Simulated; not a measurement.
# NbC, PBE: a self-consistent calculation at fixed positions

Program: an electronic-structure code (development build), plane waves with its own PAW datasets. The cell is a known structure type with other elements put in, then strained and with its atoms displaced. It was generated, and needn't be a real material.

## Input

Lengths are in Å, energies in eV and positions fractional. Keys for the starting density, mixing and convergence are left out.

```yaml
crystal:
  lattice:
    - [-0.044936, 2.219953, 2.249429]
    - [2.230548, -0.039851, 2.244343]
    - [2.194161, 2.178482, -0.003465]
  atoms:
    - { symbol: Nb, position: [0.986912, 0.036663, 0.995219] }
    - { symbol: C, position: [0.483323, 0.466864, 0.541481] }
kpoints:
  mp_grid: { grid: [7, 7, 7], shift: [0.5, 0.5, 0.5] }
magnetization:
  spin_polarized: false
scf:
  occupations: { method: fermi_dirac }
  lower_state_search: "off"
hamiltonian:
  pseudopotentials: { kind: paw }
  xc: pbe
basis:
  ecutwfc: 420
```

## Result

- Free energy: -4804.0975 eV per cell, -2402.0487 eV per atom (its zero depends on the PAW datasets)
- Energy extrapolated to zero smearing: -4804.0834 eV per cell
- Valence electrons: 17
- k-points at the start of the run: 172
- Spin: not polarised

Electrons near each atom are the smooth valence density's integral over a sphere (radii in Å: Nb 1.40, C 1.06). The spheres may overlap, only waves up to 11 Å⁻¹ are summed, and the values aren't ionic charges.

| Atom | Electrons |
|---|---|
| Nb 1 | 11.77 |
| C 2 | 4.04 |

Long-wave Fourier components of the smooth valence density, as its integral over the cell times exp(-iG·r), in electrons:

| h k l | d, Å | Re | Im |
|---|---|---|---|
| 1 0 0 | 2.615 | 3.67 | 0.26 |
| 0 1 0 | 2.607 | 3.56 | -1.76 |
| 0 0 1 | 2.550 | 3.62 | 0.70 |
| 1 1 1 | 2.545 | 3.51 | -0.77 |
| 1 1 0 | 2.249 | 6.02 | -0.17 |
| 0 1 1 | 2.234 | 6.00 | -0.98 |
| 1 0 1 | 2.218 | 5.95 | 0.25 |
| 1 -1 0 | 1.603 | 2.70 | 0.58 |
| 1 0 -1 | 1.588 | 2.66 | 0.34 |
| 1 2 1 | 1.582 | 2.53 | -0.53 |
| 2 1 1 | 1.580 | 2.64 | 0.02 |
| 0 1 -1 | 1.579 | 2.52 | -0.24 |
| 1 1 2 | 1.546 | 2.47 | -0.29 |
| 1 -1 -1 | 1.362 | 0.96 | 0.31 |

This state isn't known to be the ground state.
